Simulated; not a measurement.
# Ba3Sb4Cd2, PBE with spin-orbit coupling: a self-consistent calculation at fixed positions

Program: an electronic-structure code (development build), plane waves with its own PAW datasets. The cell is a crystal's, with a point defect. It was generated, and needn't be a real material.

## Input

Lengths are in Å, energies in eV and positions fractional. Keys for the starting density, mixing and convergence are left out.

```yaml
crystal:
  lattice:
    - [0.022117, 4.79921, 0.000562]
    - [8.86981, -2.359086, 0.054649]
    - [2.849183, 0.012377, -7.206609]
  atoms:
    - { symbol: Ba, position: [0.14968, 0.29125, 0.433732] }
    - { symbol: Ba, position: [0.860947, 0.727697, 0.596585] }
    - { symbol: Sb, position: [0.987344, 0.992936, 0.026478] }
    - { symbol: Cd, position: [0.293792, 0.627167, 0.980568] }
    - { symbol: Cd, position: [0.685549, 0.306172, 0.043726] }
    - { symbol: Ba, position: [0.205157, 0.391367, 0.809307] }
    - { symbol: Sb, position: [0.803701, 0.568844, 0.204497] }
    - { symbol: Sb, position: [0.518072, 0.002018, 0.708992] }
    - { symbol: Sb, position: [0.54536, 0.035023, 0.290257] }
kpoints:
  mp_grid: { grid: [4, 2, 3], shift: [0.0, 0.0, 0.0] }
magnetization:
  noncollinear: true
  spin_orbit: true
scf:
  occupations: { method: gaussian, width: 0.0728 }
hamiltonian:
  pseudopotentials: { kind: paw_fr }
  xc: pbe
basis:
  ecutwfc: 420
```

## Result

- Free energy: -60325.1080 eV per cell, -6702.7898 eV per atom (its zero depends on the PAW datasets)
- Energy extrapolated to zero smearing: -60325.0993 eV per cell
- Valence electrons: 130
- k-points at the start of the run: 14
- Spin: spinor wavefunctions, with every site's spin moment under 0.01 μB

Electrons near each atom are the smooth valence density's integral over a sphere (radii in Å: Ba 1.40, Sb 1.40, Cd 1.40). The spheres may overlap, only waves up to 11 Å⁻¹ are summed, and the values aren't ionic charges.

| Atom | Electrons |
|---|---|
| Ba 1 | 7.40 |
| Ba 2 | 7.35 |
| Sb 3 | 12.92 |
| Cd 4 | 18.82 |
| Cd 5 | 19.01 |
| Ba 6 | 7.55 |
| Sb 7 | 13.11 |
| Sb 8 | 13.01 |
| Sb 9 | 13.16 |

Long-wave Fourier components of the smooth valence density, as its integral over the cell times exp(-iG·r), in electrons:

| h k l | d, Å | Re | Im |
|---|---|---|---|
| 0 1 0 | 8.279 | -0.92 | -6.10 |
| 0 0 1 | 7.224 | 35.5 | -9.18 |
| 0 1 1 | 6.796 | -21.5 | 2.66 |
| 0 1 -1 | 4.670 | -8.83 | -6.10 |
| 1 0 0 | 4.620 | -9.44 | 9.93 |
| 1 -1 0 | 4.599 | -20.9 | -0.65 |
| 0 2 1 | 4.331 | -6.12 | -10.1 |
| 0 2 0 | 4.139 | 18.0 | -11.6 |
| 1 0 1 | 4.083 | 20.3 | -2.18 |
| 1 -1 -1 | 4.069 | 8.59 | -0.77 |
| 0 1 2 | 3.862 | -9.87 | -3.46 |
| 1 0 -1 | 3.725 | -15.6 | 2.75 |
| 1 -1 1 | 3.714 | -22.3 | 2.89 |
| 1 1 0 | 3.637 | 0.34 | 11.4 |

This state isn't known to be the ground state.
